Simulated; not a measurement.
# Ca4I2, PBE: a self-consistent calculation at fixed positions

Program: an electronic-structure code (development build), plane waves with its own PAW datasets. The cell is a known structure type with other elements put in, then strained and with its atoms displaced. It was generated, and needn't be a real material.

## Input

Lengths are in Å, energies in eV and positions fractional. Keys for the starting density, mixing and convergence are left out.

```yaml
crystal:
  lattice:
    - [0.089038, 5.068602, -0.095429]
    - [4.986983, 0.089038, 0.005511]
    - [2.528751, 2.739173, -8.327951]
  atoms:
    - { symbol: Ca, position: [0.474259, 0.895109, 0.001422] }
    - { symbol: Ca, position: [0.895218, 0.534709, 0.020574] }
    - { symbol: Ca, position: [0.363362, 0.335955, 0.352816] }
    - { symbol: Ca, position: [0.674378, 0.696964, 0.669983] }
    - { symbol: I, position: [0.177073, 0.156794, 0.748004] }
    - { symbol: I, position: [0.911681, 0.845593, 0.280829] }
kpoints:
  mp_grid: { grid: [4, 4, 2], shift: [0.5, 0.0, 0.0] }
magnetization:
  spin_polarized: false
scf:
  occupations: { method: fermi_dirac }
  lower_state_search: "off"
hamiltonian:
  pseudopotentials: { kind: paw }
  xc: pbe
basis:
  ecutwfc: 420
```

## Result

- Free energy: -22294.4636 eV per cell, -3715.7439 eV per atom (its zero depends on the PAW datasets)
- Energy extrapolated to zero smearing: -22294.3402 eV per cell
- Valence electrons: 74
- k-points at the start of the run: 16
- Spin: not polarised

Electrons near each atom are the smooth valence density's integral over a sphere (radii in Å: Ca 1.40, I 1.40). The spheres may overlap, only waves up to 11 Å⁻¹ are summed, and the values aren't ionic charges.

| Atom | Electrons |
|---|---|
| Ca 1 | 8.55 |
| Ca 2 | 8.54 |
| Ca 3 | 8.39 |
| Ca 4 | 8.40 |
| I 5 | 15.10 |
| I 6 | 15.10 |

Long-wave Fourier components of the smooth valence density, as its integral over the cell times exp(-iG·r), in electrons:

| h k l | d, Å | Re | Im |
|---|---|---|---|
| 0 0 1 | 8.278 | 5.10 | -0.26 |
| 1 0 1 | 4.895 | 9.92 | -2.71 |
| 1 0 0 | 4.791 | 7.40 | -0.60 |
| 0 1 0 | 4.777 | 7.18 | 6.86 |
| 0 1 1 | 4.769 | 11.5 | 6.53 |
| 0 0 2 | 4.139 | -16.1 | 3.33 |
| 1 0 2 | 3.804 | -5.45 | 6.90 |
| 0 1 -1 | 3.705 | -9.52 | 2.43 |
| 0 1 2 | 3.693 | -4.80 | 6.84 |
| 1 0 -1 | 3.662 | -7.69 | 6.36 |
| 1 1 1 | 3.617 | 23.2 | -18.8 |
| 1 -1 0 | 3.491 | 24.7 | -8.07 |
| 1 1 2 | 3.345 | -15.9 | -3.39 |
| 1 1 0 | 3.284 | -20.4 | -4.16 |

This state isn't known to be the ground state.
